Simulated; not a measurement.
# Lu4Mg4Pt3O3, a composed functional: a self-consistent calculation at fixed positions

Program: an electronic-structure code (development build), plane waves with its own PAW datasets. The cell is a stack of two films. It was generated, and needn't be a real material.

## Input

Lengths are in Å, energies in eV and positions fractional. Keys for the starting density, mixing and convergence are left out.

```yaml
crystal:
  lattice:
    - [3.609025, 0.017341, 0.001669]
    - [0.017341, 3.603884, -0.017665]
    - [0.010666, -0.112866, 23.1314]
  atoms:
    - { symbol: Lu, position: [0.462814, 0.029169, 0.119393] }
    - { symbol: Lu, position: [0.422594, 0.967884, 0.284641] }
    - { symbol: Lu, position: [0.509478, 0.978717, 0.451413] }
    - { symbol: Lu, position: [0.451195, 0.973033, 0.605926] }
    - { symbol: Mg, position: [0.949943, 0.558036, 0.044272] }
    - { symbol: Mg, position: [0.888416, 0.548317, 0.198556] }
    - { symbol: Mg, position: [0.885542, 0.597596, 0.357407] }
    - { symbol: Mg, position: [0.014905, 0.518081, 0.531058] }
    - { symbol: Pt, position: [0.04472, 0.342645, 0.705006] }
    - { symbol: Pt, position: [0.583638, 0.799988, 0.81171] }
    - { symbol: Pt, position: [0.121422, 0.357771, 0.934941] }
    - { symbol: O, position: [0.611566, 0.841581, 0.721305] }
    - { symbol: O, position: [0.133339, 0.369808, 0.810253] }
    - { symbol: O, position: [0.583043, 0.772736, 0.909769] }
kpoints:
  mp_grid: { grid: [5, 5, 1], shift: [0.5, 0.5, 0.5] }
magnetization:
  spin_polarized: false
scf:
  occupations: { method: fermi_dirac }
  lower_state_search: "off"
hamiltonian:
  pseudopotentials: { kind: paw }
  xc: { exchange: { rpw86: 0.61, rpbe: 0.39 }, correlation: pbe }
basis:
  ecutwfc: 420
```

## Result

- Free energy: -106276.5511 eV per cell, -7591.1822 eV per atom (its zero depends on the PAW datasets)
- Energy extrapolated to zero smearing: -106276.3343 eV per cell
- Valence electrons: 212
- k-points at the start of the run: 13
- Spin: not polarised

Electrons near each atom are the smooth valence density's integral over a sphere (radii in Å: Lu 1.40, Mg 1.40, Pt 1.40, O 0.95). The spheres may overlap, only waves up to 11 Å⁻¹ are summed, and the values aren't ionic charges.

| Atom | Electrons |
|---|---|
| Lu 1 | 22.88 |
| Lu 2 | 22.87 |
| Lu 3 | 22.82 |
| Lu 4 | 22.75 |
| Mg 5 | 8.97 |
| Mg 6 | 9.03 |
| Mg 7 | 9.08 |
| Mg 8 | 9.11 |
| Pt 9 | 16.52 |
| Pt 10 | 16.51 |
| Pt 11 | 16.46 |
| O 12 | 5.43 |
| O 13 | 5.36 |
| O 14 | 5.35 |

Long-wave Fourier components of the smooth valence density, as its integral over the cell times exp(-iG·r), in electrons:

| h k l | d, Å | Re | Im |
|---|---|---|---|
| 0 0 1 | 23.131 | -9.28 | 4.16 |
| 0 0 2 | 11.565 | -9.81 | -5.89 |
| 0 0 3 | 7.710 | -6.04 | -0.95 |
| 0 0 4 | 5.783 | -8.18 | -2.32 |
| 0 0 5 | 4.626 | -20.5 | -1.90 |
| 0 0 6 | 3.855 | -20.1 | 45.4 |
| 1 0 0 | 3.609 | -39.3 | -10.1 |
| 0 1 0 | 3.604 | 34.8 | 13.2 |
| 1 0 1 | 3.566 | 20.9 | 14.0 |
| 0 1 -1 | 3.566 | -31.6 | 10.6 |
| 1 0 -1 | 3.565 | 17.3 | -15.9 |
| 0 1 1 | 3.555 | -19.2 | -26.6 |
| 0 1 -2 | 3.450 | 7.89 | 8.73 |
| 1 0 2 | 3.446 | -1.77 | 2.36 |

This state isn't known to be the ground state.
